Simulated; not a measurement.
# Ba2Pb2Sb2F2, PBE0: a self-consistent calculation at fixed positions

Program: an electronic-structure code (development build), plane waves with its own PAW datasets. The cell is a known structure type with other elements put in, at an estimated volume. It was generated, and needn't be a real material.

## Input

Lengths are in Å, energies in eV and positions fractional. Keys for the starting density, mixing and convergence are left out.

```yaml
crystal:
  lattice:
    - [4.625404, 0.0, 0.0]
    - [0.0, 4.625404, 0.0]
    - [0.0, 0.0, 9.838277]
  atoms:
    - { symbol: Ba, position: [0.25, 0.25, 0.35865] }
    - { symbol: Ba, position: [0.75, 0.75, 0.64135] }
    - { symbol: Pb, position: [0.25, 0.75, 0.0] }
    - { symbol: Pb, position: [0.75, 0.25, 0.0] }
    - { symbol: Sb, position: [0.25, 0.25, 0.81486] }
    - { symbol: Sb, position: [0.75, 0.75, 0.18514] }
    - { symbol: F, position: [0.25, 0.75, 0.5] }
    - { symbol: F, position: [0.75, 0.25, 0.5] }
kpoints:
  mp_grid: { grid: [2, 2, 1], shift: [0, 0, 0] }
magnetization:
  spin_polarized: false
scf:
  occupations: { method: fermi_dirac }
hamiltonian:
  pseudopotentials: { kind: paw }
  xc: pbe0
basis:
  ecutwfc: 420
```

## Result

The hybrid ran on the mesh above. Its free energy and density were then corrected to a 4×4×2 mesh, by adding the change that a PBE run showed between the two meshes.

- Free energy: -50319.8531 eV per cell, -6289.9816 eV per atom (its zero depends on the PAW datasets)
- Valence electrons: 92
- k-points at the start of the run: 3
- Spin: not polarised

Electrons near each atom are the smooth valence density's integral over a sphere (radii in Å: Ba 1.40, Pb 1.40, Sb 1.40, F 0.96). The spheres may overlap, only waves up to 11 Å⁻¹ are summed, and the values aren't ionic charges.

| Atom | Electrons |
|---|---|
| Ba 1 | 7.33 |
| Ba 2 | 7.33 |
| Pb 3 | 12.17 |
| Pb 4 | 12.17 |
| Sb 5 | 13.23 |
| Sb 6 | 13.23 |
| F 7 | 6.73 |
| F 8 | 6.73 |

Long-wave Fourier components of the smooth valence density, as its integral over the cell times exp(-iG·r), in electrons:

| h k l | d, Å | Re | Im |
|---|---|---|---|
| 0 0 1 | 9.838 | 12.5 | 0.00 |
| 0 0 2 | 4.919 | 15.2 | 0.00 |
| 0 1 1 | 4.186 | 12.1 | 0.00 |
| 0 1 -1 | 4.186 | -12.1 | 0.00 |
| 1 0 1 | 4.186 | 12.1 | 0.00 |
| 1 0 -1 | 4.186 | -12.1 | 0.00 |
| 0 1 2 | 3.370 | 22.3 | 0.00 |
| 0 1 -2 | 3.370 | -22.3 | 0.00 |
| 1 0 2 | 3.370 | 22.3 | 0.00 |
| 1 0 -2 | 3.370 | -22.3 | 0.00 |
| 0 0 3 | 3.279 | -6.22 | 0.00 |
| 1 1 0 | 3.271 | 1.05 | 0.00 |
| 1 -1 0 | 3.271 | -1.05 | 0.00 |
| 1 1 1 | 3.104 | 1.54 | 0.00 |

This state isn't known to be the ground state.
